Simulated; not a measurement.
# B4OCl6, PBE: a self-consistent calculation at fixed positions

Program: an electronic-structure code (development build), plane waves with its own PAW datasets. The cell is a crystal's, with a point defect. It was generated, and needn't be a real material.

## Input

Lengths are in Å, energies in eV and positions fractional. Keys for the starting density, mixing and convergence are left out.

```yaml
crystal:
  lattice:
    - [5.68697, 3.405556, 2.617801]
    - [-5.439478, 3.068071, 2.501735]
    - [-0.168525, -6.348596, 2.400616]
  atoms:
    - { symbol: B, position: [0.307822, 0.300815, 0.303813] }
    - { symbol: B, position: [0.310014, 0.328503, 0.061452] }
    - { symbol: B, position: [0.046285, 0.330348, 0.336774] }
    - { symbol: B, position: [0.322392, 0.067071, 0.331279] }
    - { symbol: O, position: [0.654807, 0.653801, 0.655471] }
    - { symbol: Cl, position: [0.113612, 0.126594, 0.790376] }
    - { symbol: Cl, position: [0.796783, 0.119306, 0.11804] }
    - { symbol: Cl, position: [0.102655, 0.781941, 0.100771] }
    - { symbol: Cl, position: [0.560345, 0.554852, 0.097288] }
    - { symbol: Cl, position: [0.098748, 0.543318, 0.551818] }
    - { symbol: Cl, position: [0.522563, 0.097234, 0.544841] }
kpoints:
  mp_grid: { grid: [3, 3, 3], shift: [0.5, 0.0, 0.0] }
magnetization:
  spin_polarized: false
scf:
  occupations: { method: gaussian, width: 0.1985 }
  lower_state_search: "off"
hamiltonian:
  pseudopotentials: { kind: paw }
  xc: pbe
basis:
  ecutwfc: 420
```

## Result

- Free energy: -7665.8152 eV per cell, -696.8923 eV per atom (its zero depends on the PAW datasets)
- Energy extrapolated to zero smearing: -7665.6777 eV per cell
- Valence electrons: 60
- k-points at the start of the run: 14
- Spin: not polarised

Electrons near each atom are the smooth valence density's integral over a sphere (radii in Å: B 1.15, O 0.95, Cl 1.28). The spheres may overlap, only waves up to 11 Å⁻¹ are summed, and the values aren't ionic charges.

| Atom | Electrons |
|---|---|
| B 1 | 2.85 |
| B 2 | 3.19 |
| B 3 | 3.54 |
| B 4 | 3.62 |
| O 5 | 5.14 |
| Cl 6 | 6.35 |
| Cl 7 | 6.33 |
| Cl 8 | 6.23 |
| Cl 9 | 6.22 |
| Cl 10 | 6.47 |
| Cl 11 | 6.49 |

Long-wave Fourier components of the smooth valence density, as its integral over the cell times exp(-iG·r), in electrons:

| h k l | d, Å | Re | Im |
|---|---|---|---|
| 1 0 0 | 6.080 | 0.62 | -4.80 |
| 0 1 0 | 5.860 | -0.92 | -4.84 |
| 0 0 1 | 5.820 | 0.06 | -4.19 |
| 1 0 -1 | 5.682 | 5.12 | 1.10 |
| 1 -1 0 | 5.555 | 5.75 | -0.39 |
| 0 1 -1 | 5.393 | 4.86 | 1.11 |
| 1 1 -1 | 4.096 | 9.43 | 4.62 |
| 1 -1 -1 | 4.062 | 8.84 | -3.71 |
| 1 -1 1 | 3.976 | 8.42 | 4.37 |
| 1 1 0 | 3.537 | -1.87 | -0.37 |
| 1 0 1 | 3.488 | 1.15 | 1.33 |
| 0 1 1 | 3.473 | -0.79 | 0.98 |
| 2 0 -1 | 3.399 | -12.0 | 0.87 |
| 2 -1 0 | 3.337 | -11.0 | 4.41 |

This state isn't known to be the ground state.
